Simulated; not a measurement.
# SrO, r2SCAN: a self-consistent calculation at fixed positions

Program: an electronic-structure code (development build), plane waves with its own PAW datasets. The cell is a known structure type with other elements put in, at an estimated volume, with no exact symmetry. It was generated, and needn't be a real material.

## Input

Lengths are in Å, energies in eV and positions fractional. Keys for the starting density, mixing and convergence are left out.

```yaml
crystal:
  lattice:
    - [-0.00998464, 2.64174427, 2.62661557]
    - [2.64706698, -0.0252595, 2.64189043]
    - [2.66198963, 2.67194077, -0.04018216]
  atoms:
    - { symbol: Sr, position: [0.89684, 0.060171, 0.037707] }
    - { symbol: O, position: [0.522152, 0.418978, 0.460072] }
kpoints:
  mp_grid: { grid: [6, 6, 6], shift: [0.5, 0.5, 0.0] }
magnetization:
  spin_polarized: false
scf:
  occupations: { method: fermi_dirac, width: 0.0147 }
  lower_state_search: "off"
hamiltonian:
  pseudopotentials: { kind: paw }
  xc: r2scan
basis:
  ecutwfc: 500
```

## Result

- Free energy: -4126.4188 eV per cell, -2063.2094 eV per atom (its zero depends on the PAW datasets)
- Energy extrapolated to zero smearing: -4126.4188 eV per cell
- Valence electrons: 16
- k-points at the start of the run: 108
- Spin: not polarised

Electrons near each atom are the smooth valence density's integral over a sphere (radii in Å: Sr 1.40, O 0.95). The spheres may overlap, only waves up to 11 Å⁻¹ are summed, and the values aren't ionic charges.

| Atom | Electrons |
|---|---|
| Sr 1 | 8.25 |
| O 2 | 5.68 |

Long-wave Fourier components of the smooth valence density, as its integral over the cell times exp(-iG·r), in electrons:

| h k l | d, Å | Re | Im |
|---|---|---|---|
| 0 0 1 | 3.106 | 0.14 | -2.30 |
| 0 1 0 | 3.082 | 0.39 | -4.07 |
| 1 0 0 | 3.059 | -0.81 | 3.54 |
| 1 1 1 | 3.044 | 0.96 | -2.54 |
| 1 0 1 | 2.669 | 7.95 | 2.09 |
| 0 1 1 | 2.659 | 6.37 | 0.68 |
| 1 1 0 | 2.654 | 7.83 | 2.61 |
| 0 1 -1 | 1.902 | 4.67 | 0.42 |
| 1 0 -1 | 1.887 | 3.77 | 0.45 |
| 1 1 2 | 1.885 | 3.65 | 1.72 |
| 1 -1 0 | 1.882 | 3.18 | 0.00 |
| 1 2 1 | 1.870 | 2.93 | 1.81 |
| 2 1 1 | 1.863 | 3.84 | 2.43 |
| 1 0 2 | 1.619 | -0.80 | -0.50 |

This state isn't known to be the ground state.
